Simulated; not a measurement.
# PdSc, a composed functional: a self-consistent calculation at fixed positions

Program: an electronic-structure code (development build), plane waves with its own PAW datasets. The cell matches entry 1523179 of the Crystallography Open Database, at 1.009 times its volume per atom.

## Input

Lengths are in Å, energies in eV and positions fractional. Keys for the starting density, mixing and convergence are left out.

```yaml
crystal:
  lattice:
    - [3.29269204, 0.0, 0.0]
    - [0.0, 3.29269204, 0.0]
    - [0.0, 0.0, 3.29269204]
  atoms:
    - { symbol: Pd, position: [0.0, 0.0, 0.0] }
    - { symbol: Sc, position: [0.5, 0.5, 0.5] }
kpoints:
  mp_grid: { grid: [6, 6, 6], shift: [0.5, 0.5, 0.5] }
magnetization:
  spin_polarized: false
scf:
  occupations: { method: fermi_dirac }
  lower_state_search: "off"
hamiltonian:
  pseudopotentials: { kind: paw }
  xc: { exchange: r2scan, correlation: pbe }
basis:
  ecutwfc: 500
```

## Result

- Free energy: -9127.3981 eV per cell, -4563.6991 eV per atom (its zero depends on the PAW datasets)
- Energy extrapolated to zero smearing: -9127.3605 eV per cell
- Valence electrons: 29
- k-points at the start of the run: 10
- Spin: not polarised

Electrons near each atom are the smooth valence density's integral over a sphere (radii in Å: Pd 1.40, Sc 1.40). The spheres may overlap, only waves up to 11 Å⁻¹ are summed, and the values aren't ionic charges.

| Atom | Electrons |
|---|---|
| Pd 1 | 17.42 |
| Sc 2 | 9.55 |

Long-wave Fourier components of the smooth valence density, as its integral over the cell times exp(-iG·r), in electrons:

| h k l | d, Å | Re | Im |
|---|---|---|---|
| 0 0 1 | 3.293 | 5.78 | 0.00 |
| 0 1 0 | 3.293 | 5.78 | 0.00 |
| 1 0 0 | 3.293 | 5.78 | 0.00 |
| 0 1 1 | 2.328 | 13.9 | 0.00 |
| 0 1 -1 | 2.328 | 13.9 | 0.00 |
| 1 0 1 | 2.328 | 13.9 | 0.00 |
| 1 0 -1 | 2.328 | 13.9 | 0.00 |
| 1 1 0 | 2.328 | 13.9 | 0.00 |
| 1 -1 0 | 2.328 | 13.9 | 0.00 |
| 1 1 1 | 1.901 | 2.95 | 0.00 |
| 1 1 -1 | 1.901 | 2.95 | 0.00 |
| 1 -1 1 | 1.901 | 2.95 | 0.00 |
| 1 -1 -1 | 1.901 | 2.95 | 0.00 |
| 0 0 2 | 1.646 | 8.13 | 0.00 |

This state isn't known to be the ground state.
